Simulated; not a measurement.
# Zr4N4, PBE: a self-consistent calculation at fixed positions

Program: an electronic-structure code (development build), plane waves with its own PAW datasets. The cell is strained, with displaced atoms. It was generated, and needn't be a real material.

## Input

Lengths are in Å, energies in eV and positions fractional. Keys for the starting density, mixing and convergence are left out.

```yaml
crystal:
  lattice:
    - [-4.649758, 0.000446, 0.015453]
    - [-0.015453, -0.092436, 4.574394]
    - [-2.333052, 4.593401, 2.202487]
  atoms:
    - { symbol: Zr, position: [0.006707, 0.01349, 0.008771] }
    - { symbol: Zr, position: [0.493973, 0.522102, 0.978687] }
    - { symbol: Zr, position: [0.252741, 0.758275, 0.507733] }
    - { symbol: Zr, position: [0.737478, 0.2871, 0.470981] }
    - { symbol: "N", position: [0.247417, 0.200112, 0.513576] }
    - { symbol: "N", position: [0.744661, 0.717125, 0.517825] }
    - { symbol: "N", position: [0.985195, 0.533789, 0.970348] }
    - { symbol: "N", position: [0.488358, 0.972027, 0.017372] }
kpoints:
  mp_grid: { grid: [4, 4, 4], shift: [0.5, 0.5, 0.5] }
magnetization:
  spin_polarized: false
scf:
  occupations: { method: gaussian, width: 0.1471 }
  lower_state_search: "off"
hamiltonian:
  pseudopotentials: { kind: paw }
  xc: pbe
basis:
  ecutwfc: 420
```

## Result

- Free energy: -18283.7939 eV per cell, -2285.4742 eV per atom (its zero depends on the PAW datasets)
- Energy extrapolated to zero smearing: -18283.7733 eV per cell
- Valence electrons: 68
- k-points at the start of the run: 32
- Spin: not polarised

Electrons near each atom are the smooth valence density's integral over a sphere (radii in Å: Zr 1.40, N 1.02). The spheres may overlap, only waves up to 11 Å⁻¹ are summed, and the values aren't ionic charges.

| Atom | Electrons |
|---|---|
| Zr 1 | 10.29 |
| Zr 2 | 10.38 |
| Zr 3 | 10.49 |
| Zr 4 | 10.37 |
| N 5 | 4.97 |
| N 6 | 5.01 |
| N 7 | 4.99 |
| N 8 | 4.93 |

Long-wave Fourier components of the smooth valence density, as its integral over the cell times exp(-iG·r), in electrons:

| h k l | d, Å | Re | Im |
|---|---|---|---|
| 0 0 1 | 4.637 | -0.01 | 0.70 |
| 0 1 0 | 4.167 | -0.93 | 2.36 |
| 1 0 1 | 4.157 | 2.53 | -0.62 |
| 1 0 0 | 4.156 | -0.86 | -0.60 |
| 0 1 1 | 4.037 | -1.04 | -0.73 |
| 1 1 1 | 3.271 | -0.20 | 0.23 |
| 1 -1 0 | 3.249 | 0.20 | -3.27 |
| 1 1 0 | 2.709 | 8.55 | -4.59 |
| 1 -1 1 | 2.697 | 8.18 | 5.22 |
| 1 1 2 | 2.638 | 7.64 | -1.55 |
| 1 -1 -1 | 2.626 | 7.83 | 2.23 |
| 0 1 -1 | 2.610 | 2.10 | 2.79 |
| 1 0 2 | 2.575 | -2.72 | -0.90 |
| 1 0 -1 | 2.574 | -0.50 | -0.24 |

This state isn't known to be the ground state.
